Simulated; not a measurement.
# GdPd3B, LDA: a self-consistent calculation at fixed positions

Program: an electronic-structure code (development build), plane waves with its own PAW datasets. The cell matches entry 1511166 of the Crystallography Open Database, at 1.048 times its volume per atom.

## Input

Lengths are in Å, energies in eV and positions fractional. Keys for the starting density, mixing and convergence are left out.

```yaml
crystal:
  lattice:
    - [4.21123217, 0.0, 0.0]
    - [0.0, 4.21123217, 0.0]
    - [0.0, 0.0, 4.21123217]
  atoms:
    - { symbol: Gd, position: [0.0, 0.0, 0.0] }
    - { symbol: Pd, position: [0.0, 0.5, 0.5] }
    - { symbol: Pd, position: [0.5, 0.0, 0.5] }
    - { symbol: Pd, position: [0.5, 0.5, 0.0] }
    - { symbol: B, position: [0.5, 0.5, 0.5] }
kpoints:
  mp_grid: { grid: [4, 4, 4], shift: [0.5, 0.5, 0.5] }
magnetization:
  spin_polarized: false
scf:
  occupations: { method: fermi_dirac, width: 0.0248 }
  lower_state_search: "off"
hamiltonian:
  pseudopotentials: { kind: paw }
  xc: lda
basis:
  ecutwfc: 420
```

## Result

- Free energy: -29806.0533 eV per cell, -5961.2107 eV per atom (its zero depends on the PAW datasets)
- Energy extrapolated to zero smearing: -29805.9751 eV per cell
- Valence electrons: 75
- k-points at the start of the run: 4
- Spin: not polarised

Electrons near each atom are the smooth valence density's integral over a sphere (radii in Å: Gd 1.40, Pd 1.40, B 1.15). The spheres may overlap, only waves up to 11 Å⁻¹ are summed, and the values aren't ionic charges.

| Atom | Electrons |
|---|---|
| Gd 1 | 15.98 |
| Pd 2 | 17.58 |
| Pd 3 | 17.58 |
| Pd 4 | 17.58 |
| B 5 | 3.27 |

Long-wave Fourier components of the smooth valence density, as its integral over the cell times exp(-iG·r), in electrons:

| h k l | d, Å | Re | Im |
|---|---|---|---|
| 0 0 1 | 4.211 | -2.97 | 0.00 |
| 0 1 0 | 4.211 | -2.97 | 0.00 |
| 1 0 0 | 4.211 | -2.97 | 0.00 |
| 0 1 1 | 2.978 | 0.22 | 0.00 |
| 0 1 -1 | 2.978 | 0.22 | 0.00 |
| 1 0 1 | 2.978 | 0.22 | 0.00 |
| 1 0 -1 | 2.978 | 0.22 | 0.00 |
| 1 1 0 | 2.978 | 0.22 | 0.00 |
| 1 -1 0 | 2.978 | 0.22 | 0.00 |
| 1 1 1 | 2.431 | 36.2 | 0.00 |
| 1 1 -1 | 2.431 | 36.2 | 0.00 |
| 1 -1 1 | 2.431 | 36.2 | 0.00 |
| 1 -1 -1 | 2.431 | 36.2 | 0.00 |
| 0 0 2 | 2.106 | 31.5 | 0.00 |

This state isn't known to be the ground state.
